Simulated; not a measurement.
# SbCdAgTi4Sn2, r2SCAN: a self-consistent calculation at fixed positions

Program: an electronic-structure code (development build), plane waves with its own PAW datasets. The cell is a stack of two films. It was generated, and needn't be a real material.

## Input

Lengths are in Å, energies in eV and positions fractional. Keys for the starting density, mixing and convergence are left out.

```yaml
crystal:
  lattice:
    - [4.482951, 0.119021, 0.097828]
    - [-2.1384, 3.730639, -0.054997]
    - [0.216429, -0.01554, 10.093454]
  atoms:
    - { symbol: Sb, position: [0.291967, 0.269227, 0.090186] }
    - { symbol: Cd, position: [0.64836, 0.940312, 0.26399] }
    - { symbol: Ag, position: [0.959542, 0.581024, 0.171369] }
    - { symbol: Ti, position: [0.988224, 0.98437, 0.912597] }
    - { symbol: Ti, position: [0.312207, 0.657021, 0.619604] }
    - { symbol: Sn, position: [0.004999, 0.995843, 0.621713] }
    - { symbol: Sn, position: [0.323175, 0.666751, 0.914235] }
    - { symbol: Ti, position: [0.651065, 0.322458, 0.471339] }
    - { symbol: Ti, position: [0.677994, 0.34154, 0.763975] }
kpoints:
  mp_grid: { grid: [5, 5, 2], shift: [0.5, 0.0, 0.5] }
magnetization:
  spin_polarized: false
scf:
  occupations: { method: fermi_dirac, width: 0.1081 }
  lower_state_search: "off"
hamiltonian:
  pseudopotentials: { kind: paw }
  xc: r2scan
basis:
  ecutwfc: 500
```

## Result

- Free energy: -44460.6588 eV per cell, -4940.0732 eV per atom (its zero depends on the PAW datasets)
- Energy extrapolated to zero smearing: -44460.5007 eV per cell
- Valence electrons: 130
- k-points at the start of the run: 25
- Spin: not polarised

Electrons near each atom are the smooth valence density's integral over a sphere (radii in Å: Sb 1.40, Cd 1.40, Ag 1.40, Ti 1.40, Sn 1.40). The spheres may overlap, only waves up to 11 Å⁻¹ are summed, and the values aren't ionic charges.

| Atom | Electrons |
|---|---|
| Sb 1 | 13.69 |
| Cd 2 | 18.92 |
| Ag 3 | 18.39 |
| Ti 4 | 11.54 |
| Ti 5 | 11.17 |
| Sn 6 | 12.74 |
| Sn 7 | 12.89 |
| Ti 8 | 10.71 |
| Ti 9 | 10.94 |

Long-wave Fourier components of the smooth valence density, as its integral over the cell times exp(-iG·r), in electrons:

| h k l | d, Å | Re | Im |
|---|---|---|---|
| 0 0 1 | 10.086 | 11.9 | -3.79 |
| 0 0 2 | 5.043 | -10.2 | -18.7 |
| 1 0 0 | 3.947 | 4.37 | 4.08 |
| 0 1 0 | 3.786 | 0.70 | 4.13 |
| 1 -1 0 | 3.765 | -4.47 | 2.87 |
| 1 0 1 | 3.721 | 21.9 | -12.7 |
| 1 0 -1 | 3.631 | -4.53 | -16.7 |
| 1 -1 1 | 3.573 | 9.41 | 10.2 |
| 0 1 -1 | 3.550 | -7.54 | 4.25 |
| 0 1 1 | 3.539 | -3.04 | 2.41 |
| 1 -1 -1 | 3.483 | 4.03 | -7.58 |
| 0 0 3 | 3.362 | -9.90 | 23.9 |
| 1 0 2 | 3.163 | -10.5 | -35.7 |
| 1 -1 2 | 3.075 | 6.32 | -9.37 |

This state isn't known to be the ground state.
